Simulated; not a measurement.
# Cl2N2V2, PBEsol: a self-consistent calculation at fixed positions

Program: an electronic-structure code (development build), plane waves with its own PAW datasets. The cell is a known structure type with other elements put in, then strained and with its atoms displaced. It was generated, and needn't be a real material.

## Input

Lengths are in Å, energies in eV and positions fractional. Keys for the starting density, mixing and convergence are left out.

```yaml
crystal:
  lattice:
    - [3.810148, -0.039236, -0.001775]
    - [-0.032469, 3.102189, 0.017041]
    - [-0.003518, 0.040812, 7.524139]
  atoms:
    - { symbol: Cl, position: [0.997821, 0.959071, 0.348807] }
    - { symbol: Cl, position: [0.509413, 0.48622, 0.671033] }
    - { symbol: "N", position: [0.044563, 0.044909, 0.960913] }
    - { symbol: "N", position: [0.469782, 0.497317, 0.058208] }
    - { symbol: V, position: [0.948924, 0.496772, 0.1047], spin: 2, spin_axis: [-0.00047, 0.00542, 0.99999] }
    - { symbol: V, position: [0.507884, 0.021101, 0.905611], spin: -2, spin_axis: [-0.00047, 0.00542, 0.99999] }
kpoints:
  mp_grid: { grid: [5, 6, 3], shift: [0.5, 0.0, 0.0] }
magnetization:
  noncollinear: true
  spin_orbit: false
scf:
  occupations: { method: cold, width: 0.1975 }
hamiltonian:
  pseudopotentials: { kind: paw }
  xc: pbesol
basis:
  ecutwfc: 420
```

## Result

- Free energy: -8654.5461 eV per cell, -1442.4244 eV per atom (its zero depends on the PAW datasets)
- Energy extrapolated to zero smearing: -8654.5429 eV per cell
- Valence electrons: 50
- k-points at the start of the run: 46
- Spin: spinor wavefunctions
- Total spin moment of the cell: about (0.0, 0.0, -1.9) μB

Electrons near each atom are the smooth valence density's integral over a sphere (radii in Å: Cl 1.28, N 1.02, V 1.40). The spheres may overlap, only waves up to 11 Å⁻¹ are summed, and the values aren't ionic charges. The spin moments are the program's own, under a smooth weight round each atom that overlaps its neighbours', so an atom can show some of a neighbour's spin and they needn't add up to the total.

| Atom | Electrons | Spin moment (x, y, z), μB |
|---|---|---|
| Cl 1 | 6.22 | 0.00, 0.00, -0.02 |
| Cl 2 | 6.25 | 0.00, 0.00, -0.03 |
| N 3 | 5.10 | 0.00, 0.00, -0.18 |
| N 4 | 5.06 | 0.00, 0.00, -0.17 |
| V 5 | 13.33 | 0.00, 0.00, -0.79 |
| V 6 | 13.36 | 0.00, -0.01, -0.88 |

Long-wave Fourier components of the smooth valence density, as its integral over the cell times exp(-iG·r), in electrons:

| h k l | d, Å | Re | Im |
|---|---|---|---|
| 0 0 1 | 7.524 | 21.5 | -0.76 |
| 1 0 0 | 3.809 | -0.56 | 1.98 |
| 0 0 2 | 3.762 | 8.44 | -0.63 |
| 1 0 -1 | 3.400 | -2.40 | 15.6 |
| 1 0 1 | 3.398 | 0.24 | -14.0 |
| 0 1 0 | 3.102 | -0.32 | -1.73 |
| 0 1 1 | 2.878 | 1.61 | 3.44 |
| 0 1 -1 | 2.857 | -1.70 | -8.05 |
| 1 0 -2 | 2.678 | -2.13 | 4.95 |
| 1 0 2 | 2.676 | 2.09 | -5.96 |
| 0 0 3 | 2.508 | 4.33 | -1.18 |
| 1 -1 0 | 2.430 | -3.37 | -3.13 |
| 0 1 2 | 2.406 | 1.97 | 19.0 |
| 1 1 0 | 2.381 | -3.74 | -1.29 |

This state isn't known to be the ground state.
